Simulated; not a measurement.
# Cu2Yb2As4, PBE: a self-consistent calculation at fixed positions

Program: an electronic-structure code (development build), plane waves with its own PAW datasets. The cell is strained, with displaced atoms. It was generated, and needn't be a real material.

## Input

Lengths are in Å, energies in eV and positions fractional. Keys for the starting density, mixing and convergence are left out.

```yaml
crystal:
  lattice:
    - [3.669406, -0.010121, -0.023426]
    - [-0.010121, 3.806992, 0.082232]
    - [-0.059406, 0.208533, 9.762394]
  atoms:
    - { symbol: Cu, position: [0.69961, 0.224065, 0.491928] }
    - { symbol: Cu, position: [0.247038, 0.705412, 0.50073] }
    - { symbol: Yb, position: [0.269072, 0.172589, 0.246325] }
    - { symbol: Yb, position: [0.797857, 0.785458, 0.742662] }
    - { symbol: As, position: [0.839809, 0.238966, 0.043222] }
    - { symbol: As, position: [0.148287, 0.786954, 0.000516] }
    - { symbol: As, position: [0.756511, 0.697652, 0.361226] }
    - { symbol: As, position: [0.254489, 0.231097, 0.680345] }
kpoints:
  mp_grid: { grid: [5, 5, 2], shift: [0.0, 0.0, 0.5] }
magnetization:
  spin_polarized: false
scf:
  occupations: { method: fermi_dirac }
  lower_state_search: "off"
hamiltonian:
  pseudopotentials: { kind: paw }
  xc: pbe
basis:
  ecutwfc: 420
```

## Result

- Free energy: -60266.8763 eV per cell, -7533.3595 eV per atom (its zero depends on the PAW datasets)
- Energy extrapolated to zero smearing: -60266.7615 eV per cell
- Valence electrons: 146
- k-points at the start of the run: 25
- Spin: not polarised

Electrons near each atom are the smooth valence density's integral over a sphere (radii in Å: Cu 1.40, Yb 1.40, As 1.40). The spheres may overlap, only waves up to 11 Å⁻¹ are summed, and the values aren't ionic charges.

| Atom | Electrons |
|---|---|
| Cu 1 | 19.09 |
| Cu 2 | 19.09 |
| Yb 3 | 22.32 |
| Yb 4 | 22.31 |
| As 5 | 14.58 |
| As 6 | 14.47 |
| As 7 | 14.69 |
| As 8 | 14.47 |

Long-wave Fourier components of the smooth valence density, as its integral over the cell times exp(-iG·r), in electrons:

| h k l | d, Å | Re | Im |
|---|---|---|---|
| 0 0 1 | 9.755 | -24.6 | -2.74 |
| 0 0 2 | 4.878 | 6.48 | -5.14 |
| 0 1 0 | 3.804 | 12.1 | 0.42 |
| 1 0 0 | 3.669 | 11.5 | -1.02 |
| 0 1 1 | 3.597 | -12.3 | -3.64 |
| 0 1 -1 | 3.494 | 25.7 | -1.91 |
| 1 0 -1 | 3.448 | 29.0 | -8.13 |
| 1 0 1 | 3.420 | 3.33 | 2.72 |
| 0 0 3 | 3.252 | 8.50 | -17.8 |
| 0 1 2 | 3.064 | -30.6 | -0.72 |
| 1 0 -2 | 2.950 | 17.4 | 6.76 |
| 0 1 -2 | 2.939 | 9.37 | 9.05 |
| 1 0 2 | 2.915 | -10.4 | 0.70 |
| 1 -1 0 | 2.648 | 5.09 | -14.7 |

This state isn't known to be the ground state.
